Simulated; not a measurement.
# Ge4B4Au2, PBE: a self-consistent calculation at fixed positions

Program: an electronic-structure code (development build), plane waves with its own PAW datasets. The cell is a known structure type with other elements put in, at an estimated volume. It was generated, and needn't be a real material.

## Input

Lengths are in Å, energies in eV and positions fractional. Keys for the starting density, mixing and convergence are left out.

```yaml
crystal:
  lattice:
    - [5.621852, 0.0, 0.0]
    - [0.0, 5.621852, 0.0]
    - [0.0, 0.0, 3.933959]
  atoms:
    - { symbol: Ge, position: [0.161, 0.661, 0.5] }
    - { symbol: Ge, position: [0.339, 0.161, 0.5] }
    - { symbol: Ge, position: [0.839, 0.339, 0.5] }
    - { symbol: Ge, position: [0.661, 0.839, 0.5] }
    - { symbol: B, position: [0.361, 0.861, 0.5] }
    - { symbol: B, position: [0.139, 0.361, 0.5] }
    - { symbol: B, position: [0.639, 0.139, 0.5] }
    - { symbol: B, position: [0.861, 0.639, 0.5] }
    - { symbol: Au, position: [0.0, 0.0, 0.0] }
    - { symbol: Au, position: [0.5, 0.5, 0.0] }
kpoints:
  mp_grid: { grid: [3, 3, 5], shift: [0.5, 0.5, 0.0] }
magnetization:
  spin_polarized: false
scf:
  occupations: { method: fermi_dirac }
  lower_state_search: "off"
hamiltonian:
  pseudopotentials: { kind: paw }
  xc: pbe
basis:
  ecutwfc: 420
```

## Result

- Free energy: -44071.9747 eV per cell, -4407.1975 eV per atom (its zero depends on the PAW datasets)
- Energy extrapolated to zero smearing: -44071.9070 eV per cell
- Valence electrons: 106
- k-points at the start of the run: 9
- Spin: not polarised

Electrons near each atom are the smooth valence density's integral over a sphere (radii in Å: Ge 1.40, B 1.15, Au 1.40). The spheres may overlap, only waves up to 11 Å⁻¹ are summed, and the values aren't ionic charges.

| Atom | Electrons |
|---|---|
| Ge 1 | 14.79 |
| Ge 2 | 14.79 |
| Ge 3 | 14.79 |
| Ge 4 | 14.79 |
| B 5 | 4.47 |
| B 6 | 4.47 |
| B 7 | 4.47 |
| B 8 | 4.47 |
| Au 9 | 17.78 |
| Au 10 | 17.78 |

Long-wave Fourier components of the smooth valence density, as its integral over the cell times exp(-iG·r), in electrons:

| h k l | d, Å | Re | Im |
|---|---|---|---|
| 1 1 0 | 3.975 | 12.7 | 0.00 |
| 1 -1 0 | 3.975 | 12.7 | 0.00 |
| 0 0 1 | 3.934 | -24.2 | 0.00 |
| 0 2 0 | 2.811 | 4.73 | 0.00 |
| 2 0 0 | 2.811 | 4.73 | 0.00 |
| 1 1 1 | 2.796 | 34.8 | 0.00 |
| 1 1 -1 | 2.796 | 34.8 | 0.00 |
| 1 -1 1 | 2.796 | 34.8 | 0.00 |
| 1 -1 -1 | 2.796 | 34.8 | 0.00 |
| 1 2 0 | 2.514 | -22.8 | 0.00 |
| 1 -2 0 | 2.514 | 22.8 | 0.00 |
| 2 1 0 | 2.514 | 22.8 | 0.00 |
| 2 -1 0 | 2.514 | -22.8 | 0.00 |
| 0 2 1 | 2.287 | 32.4 | 0.00 |

This state isn't known to be the ground state.
